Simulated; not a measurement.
# Nd2Si2Mn2, PBE: a self-consistent calculation at fixed positions

Program: an electronic-structure code (development build), plane waves with its own PAW datasets. The cell is a known structure type with other elements put in, at an estimated volume. It was generated, and needn't be a real material.

## Input

Lengths are in Å, energies in eV and positions fractional. Keys for the starting density, mixing and convergence are left out.

```yaml
crystal:
  lattice:
    - [4.18597599, 0.0, 0.0]
    - [0.0, 4.18597599, 0.0]
    - [0.0, 0.0, 6.78912086]
  atoms:
    - { symbol: Nd, position: [0.25, 0.25, 0.679] }
    - { symbol: Nd, position: [0.75, 0.75, 0.321] }
    - { symbol: Si, position: [0.25, 0.25, 0.175] }
    - { symbol: Si, position: [0.75, 0.75, 0.825] }
    - { symbol: Mn, position: [0.75, 0.25, 0.0] }
    - { symbol: Mn, position: [0.25, 0.75, 0.0] }
kpoints:
  mp_grid: { grid: [4, 4, 3], shift: [0.0, 0.0, 0.5] }
magnetization:
  spin_polarized: true
scf:
  occupations: { method: methfessel_paxton, width: 0.0129 }
hamiltonian:
  pseudopotentials: { kind: paw }
  xc: pbe
basis:
  ecutwfc: 420
```

## Result

- Free energy: -23733.9914 eV per cell, -3955.6652 eV per atom (its zero depends on the PAW datasets)
- Energy extrapolated to zero smearing: -23733.9913 eV per cell
- Valence electrons: 66
- k-points at the start of the run: 26 (the crystal's symmetry wasn't imposed)
- Spin: collinear
- Total spin moment of the cell: about -4.7 μB

Electrons near each atom are the smooth valence density's integral over a sphere (radii in Å: Nd 1.40, Si 1.40, Mn 1.40). The spheres may overlap, only waves up to 11 Å⁻¹ are summed, and the values aren't ionic charges. The spin moments are the program's own, from other spheres that don't overlap.

| Atom | Electrons | Spin moment, μB |
|---|---|---|
| Nd 1 | 11.60 | -3.34 |
| Nd 2 | 11.60 | -3.34 |
| Si 3 | 3.63 | -0.04 |
| Si 4 | 3.63 | -0.04 |
| Mn 5 | 14.80 | 1.41 |
| Mn 6 | 14.80 | 1.42 |

Long-wave Fourier components of the smooth valence density, as its integral over the cell times exp(-iG·r), in electrons:

| h k l | d, Å | Re | Im |
|---|---|---|---|
| 0 0 1 | 6.789 | 20.5 | 0.00 |
| 0 1 1 | 3.563 | 11.4 | 0.00 |
| 0 1 -1 | 3.563 | -11.4 | 0.00 |
| 1 0 1 | 3.563 | 11.4 | 0.00 |
| 1 0 -1 | 3.563 | -11.4 | 0.00 |
| 0 0 2 | 3.395 | 10.9 | 0.00 |
| 1 1 0 | 2.960 | 5.63 | 0.00 |
| 1 -1 0 | 2.960 | -5.63 | 0.00 |
| 1 1 1 | 2.713 | 23.7 | 0.00 |
| 1 1 -1 | 2.713 | 23.7 | 0.00 |
| 1 -1 1 | 2.713 | -23.7 | 0.00 |
| 1 -1 -1 | 2.713 | -23.7 | 0.00 |
| 0 1 2 | 2.637 | -9.60 | 0.00 |
| 0 1 -2 | 2.637 | 9.60 | 0.00 |

This state isn't known to be the ground state. An open f shell has many self-consistent states, and a run often ends in a higher one.
